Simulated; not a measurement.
# SeSc, r2SCAN: a self-consistent calculation at fixed positions

Program: an electronic-structure code (development build), plane waves with its own PAW datasets. The cell is strained, with displaced atoms. It was generated, and needn't be a real material.

## Input

Lengths are in Å, energies in eV and positions fractional. Keys for the starting density, mixing and convergence are left out.

```yaml
crystal:
  lattice:
    - [-0.005777, 2.708832, 2.696961]
    - [2.708541, -0.007837, 2.699022]
    - [2.708314, 2.710666, -0.007611]
  atoms:
    - { symbol: Se, position: [0.515233, 0.478764, 0.488029] }
    - { symbol: Sc, position: [0.992538, 0.977795, 0.017119] }
kpoints:
  mp_grid: { grid: [6, 6, 6], shift: [0.5, 0.5, 0.0] }
magnetization:
  spin_polarized: false
scf:
  occupations: { method: fermi_dirac }
  lower_state_search: "off"
hamiltonian:
  pseudopotentials: { kind: paw }
  xc: r2scan
basis:
  ecutwfc: 500
```

## Result

- Free energy: -7622.3105 eV per cell, -3811.1553 eV per atom (its zero depends on the PAW datasets)
- Energy extrapolated to zero smearing: -7622.2880 eV per cell
- Valence electrons: 27
- k-points at the start of the run: 108
- Spin: not polarised

Electrons near each atom are the smooth valence density's integral over a sphere (radii in Å: Se 1.40, Sc 1.40). The spheres may overlap, only waves up to 11 Å⁻¹ are summed, and the values aren't ionic charges.

| Atom | Electrons |
|---|---|
| Se 1 | 15.34 |
| Sc 2 | 9.64 |

Long-wave Fourier components of the smooth valence density, as the integral over the cell of the density times exp(-iG·r), in electrons:

| h k l | d, Å | Re | Im |
|---|---|---|---|
| 0 1 0 | 3.132 | -4.67 | -0.59 |
| 0 0 1 | 3.131 | -4.71 | -1.57 |
| 1 0 0 | 3.129 | -4.66 | 1.40 |
| 1 1 1 | 3.120 | -4.65 | -0.76 |
| 1 0 1 | 2.714 | 16.0 | -0.56 |
| 0 1 1 | 2.711 | 15.7 | 2.28 |
| 1 1 0 | 2.702 | 15.8 | 1.45 |
| 1 -1 0 | 1.920 | 11.1 | -2.05 |
| 0 1 -1 | 1.918 | 11.2 | 1.37 |
| 1 1 2 | 1.916 | 11.1 | 1.29 |
| 1 0 -1 | 1.916 | 11.1 | -0.68 |
| 1 2 1 | 1.912 | 10.9 | 2.64 |
| 2 1 1 | 1.911 | 11.2 | 0.60 |
| 1 -1 1 | 1.638 | -3.25 | 0.37 |

This state isn't known to be the ground state.
